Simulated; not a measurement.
# S8PbMo6P, PBE: a self-consistent calculation at fixed positions

Program: an electronic-structure code (development build), plane waves with its own PAW datasets. The cell is a crystal's, with a point defect. It was generated, and needn't be a real material.

## Input

Lengths are in Å, energies in eV and positions fractional. Keys for the starting density, mixing and convergence are left out.

```yaml
crystal:
  lattice:
    - [4.76813, 2.839604, 3.719993]
    - [-4.676415, 2.701762, 3.705364]
    - [-0.073517, -5.400164, 3.614369]
  atoms:
    - { symbol: S, position: [0.260156, 0.223855, 0.254679] }
    - { symbol: S, position: [0.762288, 0.745298, 0.745758] }
    - { symbol: S, position: [0.37997, 0.114478, 0.738686] }
    - { symbol: S, position: [0.698013, 0.348075, 0.116861] }
    - { symbol: S, position: [0.111106, 0.753166, 0.34447] }
    - { symbol: S, position: [0.610068, 0.85699, 0.264392] }
    - { symbol: S, position: [0.261738, 0.594218, 0.859364] }
    - { symbol: S, position: [0.883727, 0.254351, 0.623923] }
    - { symbol: Pb, position: [0.994586, 0.966885, 0.000904] }
    - { symbol: Mo, position: [0.240362, 0.422211, 0.568437] }
    - { symbol: Mo, position: [0.565166, 0.200696, 0.422321] }
    - { symbol: Mo, position: [0.386148, 0.550454, 0.240703] }
    - { symbol: Mo, position: [0.795646, 0.561693, 0.430264] }
    - { symbol: Mo, position: [0.453039, 0.767604, 0.585854] }
    - { symbol: Mo, position: [0.573739, 0.433337, 0.777849] }
    - { symbol: P, position: [0.016299, 0.43437, 0.935143] }
kpoints:
  mp_grid: { grid: [3, 3, 3], shift: [0.0, 0.5, 0.0] }
magnetization:
  spin_polarized: false
scf:
  occupations: { method: fermi_dirac }
  lower_state_search: "off"
hamiltonian:
  pseudopotentials: { kind: paw }
  xc: pbe
basis:
  ecutwfc: 420
```

## Result

- Free energy: -49619.5958 eV per cell, -3101.2247 eV per atom (its zero depends on the PAW datasets)
- Energy extrapolated to zero smearing: -49619.5012 eV per cell
- Valence electrons: 151
- k-points at the start of the run: 14
- Spin: not polarised

Electrons near each atom are the smooth valence density's integral over a sphere (radii in Å: S 1.32, Pb 1.40, Mo 1.40, P 1.39). The spheres may overlap, only waves up to 11 Å⁻¹ are summed, and the values aren't ionic charges.

| Atom | Electrons |
|---|---|
| S 1 | 5.72 |
| S 2 | 5.72 |
| S 3 | 5.50 |
| S 4 | 5.59 |
| S 5 | 5.45 |
| S 6 | 5.50 |
| S 7 | 6.04 |
| S 8 | 5.50 |
| Pb 9 | 11.92 |
| Mo 10 | 13.25 |
| Mo 11 | 13.01 |
| Mo 12 | 13.03 |
| Mo 13 | 12.81 |
| Mo 14 | 13.02 |
| Mo 15 | 13.08 |
| P 16 | 4.70 |

Long-wave Fourier components of the smooth valence density, as its integral over the cell times exp(-iG·r), in electrons:

| h k l | d, Å | Re | Im |
|---|---|---|---|
| 1 0 0 | 6.671 | -24.9 | -2.09 |
| 0 1 0 | 6.547 | -31.1 | -1.55 |
| 0 0 1 | 6.488 | -25.4 | 1.65 |
| 1 0 -1 | 4.777 | 21.3 | 0.52 |
| 1 -1 0 | 4.721 | 12.2 | 0.15 |
| 0 1 -1 | 4.658 | 12.8 | 3.47 |
| 1 1 0 | 4.626 | 13.6 | 6.85 |
| 0 1 1 | 4.561 | 16.0 | -2.18 |
| 1 0 1 | 4.535 | 19.9 | -1.26 |
| 1 1 -1 | 3.861 | 10.6 | 2.66 |
| 1 -1 -1 | 3.857 | 14.9 | -4.56 |
| 1 -1 1 | 3.779 | 10.0 | 0.10 |
| 1 1 1 | 3.679 | 24.3 | 1.52 |
| 2 0 0 | 3.335 | 4.04 | 3.37 |

This state isn't known to be the ground state.
